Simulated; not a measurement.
# PtCoF6, PBE: a self-consistent calculation at fixed positions

Program: an electronic-structure code (development build), plane waves with its own PAW datasets. The cell matches entry 1536613 of the Crystallography Open Database, at 0.996 times its volume per atom.

## Input

Lengths are in Å, energies in eV and positions fractional. Keys for the starting density, mixing and convergence are left out.

```yaml
crystal:
  lattice:
    - [4.993722, 0.0, 0.0]
    - [-2.496861, 4.324693, 0.0]
    - [0.0, -2.883126, 4.59755]
  atoms:
    - { symbol: Pt, position: [0.0, 0.0, 0.0] }
    - { symbol: Co, position: [0.5, 1.0, 0.5] }
    - { symbol: F, position: [0.236, 0.876, 0.751] }
    - { symbol: F, position: [0.875, 0.111, 0.751] }
    - { symbol: F, position: [0.64, 0.515, 0.751] }
    - { symbol: F, position: [0.764, 0.124, 0.249] }
    - { symbol: F, position: [0.125, 0.889, 0.249] }
    - { symbol: F, position: [0.36, 0.485, 0.249] }
kpoints:
  mp_grid: { grid: [4, 5, 4], shift: [0.5, 0.0, 0.5] }
magnetization:
  spin_polarized: false
scf:
  occupations: { method: fermi_dirac }
  lower_state_search: "off"
hamiltonian:
  pseudopotentials: { kind: paw }
  xc: pbe
basis:
  ecutwfc: 420
```

## Result

- Free energy: -22493.1965 eV per cell, -2811.6496 eV per atom (its zero depends on the PAW datasets)
- Energy extrapolated to zero smearing: -22493.1002 eV per cell
- Valence electrons: 77
- k-points at the start of the run: 40
- Spin: not polarised

Electrons near each atom are the smooth valence density's integral over a sphere (radii in Å: Pt 1.40, Co 1.39, F 0.96). The spheres may overlap, only waves up to 11 Å⁻¹ are summed, and the values aren't ionic charges.

| Atom | Electrons |
|---|---|
| Pt 1 | 18.10 |
| Co 2 | 16.78 |
| F 3 | 6.76 |
| F 4 | 6.76 |
| F 5 | 6.76 |
| F 6 | 6.76 |
| F 7 | 6.76 |
| F 8 | 6.76 |

Long-wave Fourier components of the smooth valence density, as its integral over the cell times exp(-iG·r), in electrons:

| h k l | d, Å | Re | Im |
|---|---|---|---|
| 0 0 1 | 4.598 | -0.35 | 0.00 |
| 0 1 -1 | 4.127 | 1.07 | 0.00 |
| 1 0 0 | 4.127 | 1.07 | 0.00 |
| 1 -1 0 | 4.127 | 1.07 | 0.00 |
| 0 1 0 | 3.664 | 31.4 | 0.00 |
| 1 0 -1 | 3.664 | 31.4 | 0.00 |
| 1 -1 1 | 3.664 | 31.4 | 0.00 |
| 1 0 1 | 2.696 | 16.4 | 0.00 |
| 1 -1 -1 | 2.696 | 16.4 | 0.00 |
| 0 1 -2 | 2.696 | 16.4 | 0.00 |
| 1 1 -1 | 2.497 | 6.80 | 0.00 |
| 1 -2 1 | 2.497 | 6.80 | 0.00 |
| 2 -1 0 | 2.497 | 6.80 | 0.00 |
| 0 1 1 | 2.326 | -4.06 | 0.00 |

This state isn't known to be the ground state.
